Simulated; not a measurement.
# Th2Mg4, PBE: a self-consistent calculation at fixed positions

Program: an electronic-structure code (development build), plane waves with its own PAW datasets. The cell is a known structure type with other elements put in, then strained and with its atoms displaced. It was generated, and needn't be a real material.

## Input

Lengths are in Å, energies in eV and positions fractional. Keys for the starting density, mixing and convergence are left out.

```yaml
crystal:
  lattice:
    - [0.006557, 4.401827, 4.419186]
    - [4.404123, 0.008671, 4.417071]
    - [4.407335, 4.402925, 0.005459]
  atoms:
    - { symbol: Th, position: [0.237434, 0.034986, 0.153174] }
    - { symbol: Th, position: [0.919259, 0.891678, 0.862637] }
    - { symbol: Mg, position: [0.436982, 0.476855, 0.553951] }
    - { symbol: Mg, position: [0.02856, 0.494994, 0.477519] }
    - { symbol: Mg, position: [0.563518, 0.478608, 0.943191] }
    - { symbol: Mg, position: [0.511016, 0.019516, 0.425096] }
kpoints:
  mp_grid: { grid: [4, 4, 4], shift: [0.0, 0.0, 0.5] }
magnetization:
  spin_polarized: false
scf:
  occupations: { method: fermi_dirac }
  lower_state_search: "off"
hamiltonian:
  pseudopotentials: { kind: paw }
  xc: pbe
basis:
  ecutwfc: 420
```

## Result

- Free energy: -34161.0795 eV per cell, -5693.5132 eV per atom (its zero depends on the PAW datasets)
- Energy extrapolated to zero smearing: -34160.9658 eV per cell
- Valence electrons: 64
- k-points at the start of the run: 32
- Spin: not polarised

Electrons near each atom are the smooth valence density's integral over a sphere (radii in Å: Th 1.40, Mg 1.40). The spheres may overlap, only waves up to 11 Å⁻¹ are summed, and the values aren't ionic charges.

| Atom | Electrons |
|---|---|
| Th 1 | 8.51 |
| Th 2 | 8.47 |
| Mg 3 | 8.98 |
| Mg 4 | 8.93 |
| Mg 5 | 8.92 |
| Mg 6 | 9.02 |

Long-wave Fourier components of the smooth valence density, as its integral over the cell times exp(-iG·r), in electrons:

| h k l | d, Å | Re | Im |
|---|---|---|---|
| 1 1 1 | 5.095 | 6.47 | 4.84 |
| 0 0 1 | 5.086 | -6.78 | 0.26 |
| 1 0 0 | 5.085 | -8.66 | -4.93 |
| 0 1 0 | 5.081 | -3.42 | -0.52 |
| 1 1 0 | 4.415 | 0.36 | 4.47 |
| 0 1 1 | 4.402 | 3.99 | -6.45 |
| 1 0 1 | 4.398 | -4.62 | 6.79 |
| 1 2 1 | 3.119 | -7.82 | 2.44 |
| 2 1 1 | 3.119 | -6.20 | 8.97 |
| 1 0 -1 | 3.116 | 6.56 | 4.98 |
| 1 1 2 | 3.115 | -6.11 | -0.94 |
| 0 1 -1 | 3.113 | 7.32 | 10.1 |
| 1 -1 0 | 3.108 | 3.89 | -5.24 |
| 2 2 1 | 2.663 | -15.3 | -2.83 |

This state isn't known to be the ground state.
